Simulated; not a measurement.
# Sr3V2O8, PBE +U: a self-consistent calculation at fixed positions

Program: an electronic-structure code (development build), plane waves with its own PAW datasets. The cell is strained, with displaced atoms. It was generated, and needn't be a real material.

## Input

Lengths are in Å, energies in eV and positions fractional. Keys for the starting density, mixing and convergence are left out.

```yaml
crystal:
  lattice:
    - [2.83202327, 1.63735436, 6.75265857]
    - [-2.83294153, 1.63621008, 6.75332094]
    - [-0.0014501, -3.26922148, 6.75193786]
  atoms:
    - { symbol: Sr, position: [0.98875523, 0.01482578, 0.01510038] }
    - { symbol: Sr, position: [0.79131531, 0.82091776, 0.78388608] }
    - { symbol: Sr, position: [0.20551018, 0.21884043, 0.18848496] }
    - { symbol: V, position: [0.57809247, 0.57399443, 0.61581221] }
    - { symbol: V, position: [0.40762769, 0.39616297, 0.4054773] }
    - { symbol: O, position: [0.67805038, 0.66030073, 0.67822339] }
    - { symbol: O, position: [0.31692165, 0.33584703, 0.32486786] }
    - { symbol: O, position: [0.72061579, 0.25480827, 0.72277688] }
    - { symbol: O, position: [0.71464887, 0.74559727, 0.23207194] }
    - { symbol: O, position: [0.25044895, 0.71225224, 0.72949325] }
    - { symbol: O, position: [0.26830614, 0.76737577, 0.25836008] }
    - { symbol: O, position: [0.76678487, 0.27851499, 0.25946985] }
    - { symbol: O, position: [0.29159942, 0.27555432, 0.73632266] }
kpoints:
  mp_grid: { grid: [4, 4, 4], shift: [0.0, 0.0, 0.0] }
magnetization:
  spin_polarized: false
scf:
  occupations: { method: fermi_dirac }
  lower_state_search: "off"
hamiltonian:
  pseudopotentials: { kind: paw }
  xc: pbe
  hubbard:
    projectors: all-electron-ortho-atomic
    sites: [{ species: V, l: d, u_eff: 4.24 }]
basis:
  ecutwfc: 420
```

## Result

- Free energy: -21002.6962 eV per cell, -1615.5920 eV per atom (its zero depends on the PAW datasets)
- Energy extrapolated to zero smearing: -21002.6962 eV per cell
- Valence electrons: 104
- k-points at the start of the run: 36
- Spin: not polarised

Electrons near each atom are the smooth valence density's integral over a sphere (radii in Å: Sr 1.40, V 1.40, O 0.95). The spheres may overlap, only waves up to 11 Å⁻¹ are summed, and the values aren't ionic charges.

| Atom | Electrons |
|---|---|
| Sr 1 | 8.01 |
| Sr 2 | 8.01 |
| Sr 3 | 8.01 |
| V 4 | 16.03 |
| V 5 | 15.65 |
| O 6 | 5.73 |
| O 7 | 5.87 |
| O 8 | 5.96 |
| O 9 | 5.66 |
| O 10 | 5.88 |
| O 11 | 5.70 |
| O 12 | 5.74 |
| O 13 | 5.85 |

Eigenvalues of the Hubbard occupation matrices (for one spin):

- V 4 3d: 0.29 0.29 0.35 0.38 0.39
- V 5 3d: 0.28 0.29 0.35 0.37 0.38

Long-wave Fourier components of the smooth valence density, as its integral over the cell times exp(-iG·r), in electrons:

| h k l | d, Å | Re | Im |
|---|---|---|---|
| 1 1 1 | 6.753 | -0.29 | -0.30 |
| 1 0 0 | 4.769 | -15.6 | -0.27 |
| 0 1 0 | 4.768 | -14.9 | -2.74 |
| 0 0 1 | 4.768 | -12.3 | 0.60 |
| 1 1 0 | 4.416 | 9.76 | 2.36 |
| 0 1 1 | 4.416 | 8.14 | -1.11 |
| 1 0 1 | 4.414 | 6.93 | -1.80 |
| 1 2 1 | 3.524 | -15.0 | -4.17 |
| 2 1 1 | 3.524 | -13.0 | -2.71 |
| 1 1 2 | 3.523 | -16.1 | -1.02 |
| 2 2 2 | 3.376 | -22.4 | -4.09 |
| 2 2 1 | 3.125 | 20.2 | 0.56 |
| 1 2 2 | 3.124 | 22.4 | -0.43 |
| 2 1 2 | 3.123 | 19.4 | 0.82 |

This state isn't known to be the ground state.
